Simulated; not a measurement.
# Ag2K2F8, r2SCAN: a self-consistent calculation at fixed positions

Program: an electronic-structure code (development build), plane waves with its own PAW datasets. The cell is a known structure type with other elements put in, at an estimated volume, with no exact symmetry. It was generated, and needn't be a real material.

## Input

Lengths are in Å, energies in eV and positions fractional. Keys for the starting density, mixing and convergence are left out.

```yaml
crystal:
  lattice:
    - [0.03284342, 5.55296699, -0.06060005]
    - [5.78906262, 0.03284342, 0.10970185]
    - [2.80257382, 2.8527745, -5.73764619]
  atoms:
    - { symbol: Ag, position: [0.488868, 0.993328, 0.012095] }
    - { symbol: Ag, position: [0.987063, 0.497899, 0.988904] }
    - { symbol: K, position: [0.251206, 0.240543, 0.499271] }
    - { symbol: K, position: [0.751602, 0.770269, 0.493826] }
    - { symbol: F, position: [0.763937, 0.275486, 0.771698] }
    - { symbol: F, position: [0.253299, 0.453517, 0.774745] }
    - { symbol: F, position: [0.457038, 0.952082, 0.780844] }
    - { symbol: F, position: [0.945029, 0.800361, 0.781819] }
    - { symbol: F, position: [0.707687, 0.561338, 0.242009] }
    - { symbol: F, position: [0.229284, 0.744102, 0.230922] }
    - { symbol: F, position: [0.064955, 0.248327, 0.228664] }
    - { symbol: F, position: [0.552551, 0.02714, 0.219064] }
kpoints:
  mp_grid: { grid: [4, 4, 3], shift: [0.0, 0.0, 0.5] }
magnetization:
  spin_polarized: false
scf:
  occupations: { method: fermi_dirac, width: 0.0104 }
  lower_state_search: "off"
hamiltonian:
  pseudopotentials: { kind: paw }
  xc: r2scan
basis:
  ecutwfc: 500
```

## Result

- Free energy: -24768.4994 eV per cell, -2064.0416 eV per atom (its zero depends on the PAW datasets)
- Energy extrapolated to zero smearing: -24768.4994 eV per cell
- Valence electrons: 112
- k-points at the start of the run: 26
- Spin: not polarised

Electrons near each atom are the smooth valence density's integral over a sphere (radii in Å: Ag 1.40, K 1.40, F 0.96). The spheres may overlap, only waves up to 11 Å⁻¹ are summed, and the values aren't ionic charges.

| Atom | Electrons |
|---|---|
| Ag 1 | 19.87 |
| Ag 2 | 19.04 |
| K 3 | 7.88 |
| K 4 | 7.87 |
| F 5 | 6.74 |
| F 6 | 6.84 |
| F 7 | 6.80 |
| F 8 | 6.73 |
| F 9 | 6.71 |
| F 10 | 6.85 |
| F 11 | 6.71 |
| F 12 | 6.88 |

Long-wave Fourier components of the smooth valence density, as the integral over the cell of the density times exp(-iG·r), in electrons:

| h k l | d, Å | Re | Im |
|---|---|---|---|
| 0 0 1 | 5.758 | 26.0 | -0.59 |
| 0 1 0 | 5.250 | 2.51 | 1.55 |
| 0 1 1 | 5.093 | 2.04 | -0.70 |
| 1 0 1 | 5.044 | -1.38 | 3.30 |
| 1 0 0 | 4.959 | -0.75 | 0.05 |
| 1 1 1 | 4.030 | -32.6 | -0.82 |
| 1 -1 0 | 3.982 | -29.2 | 0.75 |
| 1 -1 1 | 3.341 | -39.3 | -1.92 |
| 1 1 0 | 3.319 | -40.5 | -2.83 |
| 1 1 2 | 3.285 | -37.2 | -1.09 |
| 0 1 -1 | 3.256 | -1.46 | 1.81 |
| 1 -1 -1 | 3.213 | -39.0 | -0.15 |
| 1 0 2 | 3.190 | -0.79 | 4.65 |
| 0 1 2 | 3.144 | -0.73 | -4.92 |

This state isn't known to be the ground state.
